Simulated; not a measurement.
# Gd6Li2Mn, PBE: a self-consistent calculation at fixed positions

Program: an electronic-structure code (development build), plane waves with its own PAW datasets. The cell is a known structure type with other elements put in, at an estimated volume. It was generated, and needn't be a real material.

## Input

Lengths are in Å, energies in eV and positions fractional. Keys for the starting density, mixing and convergence are left out.

```yaml
crystal:
  lattice:
    - [6.27251121, 0.0, 0.0]
    - [-3.13625561, 5.43215839, 0.0]
    - [0.0, 0.0, 5.86945807]
  atoms:
    - { symbol: Gd, position: [0.333, 0.0, 0.24] }
    - { symbol: Gd, position: [0.0, 0.333, 0.24] }
    - { symbol: Gd, position: [0.667, 0.667, 0.24] }
    - { symbol: Gd, position: [0.0, 0.667, 0.76] }
    - { symbol: Gd, position: [0.667, 0.0, 0.76] }
    - { symbol: Gd, position: [0.333, 0.333, 0.76] }
    - { symbol: Li, position: [0.3333, 0.6667, 0.5] }
    - { symbol: Li, position: [0.6667, 0.3333, 0.5] }
    - { symbol: Mn, position: [0.0, 0.0, 0.0] }
kpoints:
  mp_grid: { grid: [4, 4, 3], shift: [0.0, 0.0, 0.5] }
magnetization:
  spin_polarized: true
scf:
  occupations: { method: gaussian, width: 0.0142 }
hamiltonian:
  pseudopotentials: { kind: paw }
  xc: pbe
basis:
  ecutwfc: 420
```

## Result

- Free energy: -60295.4445 eV per cell, -6699.4938 eV per atom (its zero depends on the PAW datasets)
- Energy extrapolated to zero smearing: -60295.4443 eV per cell
- Valence electrons: 129
- k-points at the start of the run: 17
- Spin: collinear
- Total spin moment of the cell: about -14.8 μB

Electrons near each atom are the smooth valence density's integral over a sphere (radii in Å: Gd 1.40, Li 1.40, Mn 1.40). The spheres may overlap, only waves up to 11 Å⁻¹ are summed, and the values aren't ionic charges. The spin moments are the program's own, from other spheres that don't overlap.

| Atom | Electrons | Spin moment, μB |
|---|---|---|
| Gd 1 | 15.96 | -6.96 |
| Gd 2 | 15.96 | -6.96 |
| Gd 3 | 15.97 | 6.95 |
| Gd 4 | 15.96 | -6.96 |
| Gd 5 | 15.96 | -6.96 |
| Gd 6 | 15.97 | 6.95 |
| Li 7 | 3.37 | -0.05 |
| Li 8 | 3.37 | -0.05 |
| Mn 9 | 15.25 | 0.22 |

Long-wave Fourier components of the smooth valence density, as its integral over the cell times exp(-iG·r), in electrons:

| h k l | d, Å | Re | Im |
|---|---|---|---|
| 0 0 1 | 5.870 | 14.2 | 0.00 |
| 0 1 0 | 5.432 | 11.0 | 0.00 |
| 1 0 0 | 5.432 | 11.0 | 0.00 |
| 1 -1 0 | 5.432 | 11.0 | 0.00 |
| 0 1 1 | 3.987 | 14.4 | 0.00 |
| 0 1 -1 | 3.987 | 14.4 | 0.00 |
| 1 0 1 | 3.987 | 14.4 | 0.00 |
| 1 0 -1 | 3.987 | 14.4 | 0.00 |
| 1 -1 1 | 3.987 | 14.4 | 0.00 |
| 1 -1 -1 | 3.987 | 14.4 | 0.00 |
| 1 1 0 | 3.136 | -17.8 | 0.00 |
| 1 -2 0 | 3.136 | -17.8 | 0.00 |
| 2 -1 0 | 3.136 | -17.8 | 0.00 |
| 0 0 2 | 2.935 | -46.7 | 0.00 |

This state isn't known to be the ground state.
